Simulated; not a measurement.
# Zr13C13, a composed functional: a self-consistent calculation at fixed positions

Program: an electronic-structure code (development build), plane waves with its own PAW datasets. The cell is a slab in vacuum. It was generated, and needn't be a real material.

## Input

Lengths are in Å, energies in eV and positions fractional. Keys for the starting density, mixing and convergence are left out.

```yaml
crystal:
  lattice:
    - [3.233338, 0.0, 0.0]
    - [1.509302, 2.900264, 0.0]
    - [0.0, 0.0, 45.109977]
  atoms:
    - { symbol: Zr, position: [0.067417, 0.09585, 0.012889] }
    - { symbol: Zr, position: [0.446919, 0.445528, 0.07273] }
    - { symbol: Zr, position: [0.793514, 0.766026, 0.133761] }
    - { symbol: Zr, position: [0.168651, 0.058711, 0.193745] }
    - { symbol: Zr, position: [0.471711, 0.43536, 0.250696] }
    - { symbol: Zr, position: [0.809905, 0.774924, 0.310557] }
    - { symbol: Zr, position: [0.144164, 0.101087, 0.370178] }
    - { symbol: Zr, position: [0.500237, 0.434595, 0.430527] }
    - { symbol: Zr, position: [0.81823, 0.754492, 0.488626] }
    - { symbol: Zr, position: [0.261285, 0.071461, 0.546904] }
    - { symbol: Zr, position: [0.60942, 0.451273, 0.609307] }
    - { symbol: Zr, position: [0.92627, 0.735358, 0.664592] }
    - { symbol: Zr, position: [0.318306, 0.102183, 0.728547] }
    - { symbol: C, position: [0.747789, 0.753951, 0.044749] }
    - { symbol: C, position: [0.138705, 0.091291, 0.105925] }
    - { symbol: C, position: [0.484341, 0.440969, 0.164739] }
    - { symbol: C, position: [0.796432, 0.744106, 0.221984] }
    - { symbol: C, position: [0.162546, 0.097558, 0.282585] }
    - { symbol: C, position: [0.498312, 0.447187, 0.339946] }
    - { symbol: C, position: [0.861781, 0.754274, 0.400369] }
    - { symbol: C, position: [0.198423, 0.099526, 0.461655] }
    - { symbol: C, position: [0.562182, 0.435843, 0.520368] }
    - { symbol: C, position: [0.908112, 0.758456, 0.579046] }
    - { symbol: C, position: [0.211726, 0.082379, 0.635811] }
    - { symbol: C, position: [0.570281, 0.444156, 0.699562] }
    - { symbol: C, position: [0.973599, 0.765131, 0.755699] }
kpoints:
  mp_grid: { grid: [6, 6, 1], shift: [0.5, 0.5, 0.0] }
magnetization:
  spin_polarized: false
scf:
  occupations: { method: fermi_dirac, width: 0.0143 }
  lower_state_search: "off"
hamiltonian:
  pseudopotentials: { kind: paw }
  xc:
    exchange: { pbe: { weight: 1.0, kappa: 0.576, mu: 0.1591 } }
    correlation: pbesol
basis:
  ecutwfc: 420
```

## Result

- Free energy: -57185.3000 eV per cell, -2199.4346 eV per atom (its zero depends on the PAW datasets)
- Energy extrapolated to zero smearing: -57185.2961 eV per cell
- Valence electrons: 208
- k-points at the start of the run: 18
- Spin: not polarised

Electrons near each atom are the smooth valence density's integral over a sphere (radii in Å: Zr 1.40, C 1.06). The spheres may overlap, only waves up to 11 Å⁻¹ are summed, and the values aren't ionic charges.

| Atom | Electrons |
|---|---|
| Zr 1 | 10.05 |
| Zr 2 | 10.35 |
| Zr 3 | 10.38 |
| Zr 4 | 10.46 |
| Zr 5 | 10.38 |
| Zr 6 | 10.44 |
| Zr 7 | 10.35 |
| Zr 8 | 10.33 |
| Zr 9 | 10.49 |
| Zr 10 | 10.40 |
| Zr 11 | 10.53 |
| Zr 12 | 10.31 |
| Zr 13 | 10.46 |
| C 14 | 3.86 |
| C 15 | 3.83 |
| C 16 | 3.85 |
| C 17 | 3.94 |
| C 18 | 3.85 |
| C 19 | 3.86 |
| C 20 | 3.85 |
| C 21 | 3.91 |
| C 22 | 3.94 |
| C 23 | 3.80 |
| C 24 | 4.00 |
| C 25 | 3.76 |
| C 26 | 3.42 |

Long-wave Fourier components of the smooth valence density, as its integral over the cell times exp(-iG·r), in electrons:

| h k l | d, Å | Re | Im |
|---|---|---|---|
| 0 0 1 | 45.110 | -40.6 | -39.2 |
| 0 0 2 | 22.555 | -1.71 | -41.9 |
| 0 0 3 | 15.037 | 15.0 | -16.4 |
| 0 0 4 | 11.277 | 6.87 | -0.15 |
| 0 0 5 | 9.022 | -4.04 | -4.99 |
| 0 0 6 | 7.518 | -0.65 | -11.1 |
| 0 0 7 | 6.444 | 4.48 | -11.2 |
| 0 0 8 | 5.639 | 8.41 | -0.55 |
| 0 0 9 | 5.012 | -1.32 | 2.64 |
| 0 0 10 | 4.511 | -2.72 | -9.96 |
| 0 0 11 | 4.101 | 7.27 | -6.57 |
| 0 0 12 | 3.759 | 2.98 | 3.19 |
| 0 0 13 | 3.470 | 1.85 | 1.89 |
| 0 0 14 | 3.222 | 1.22 | -5.02 |

This state isn't known to be the ground state.
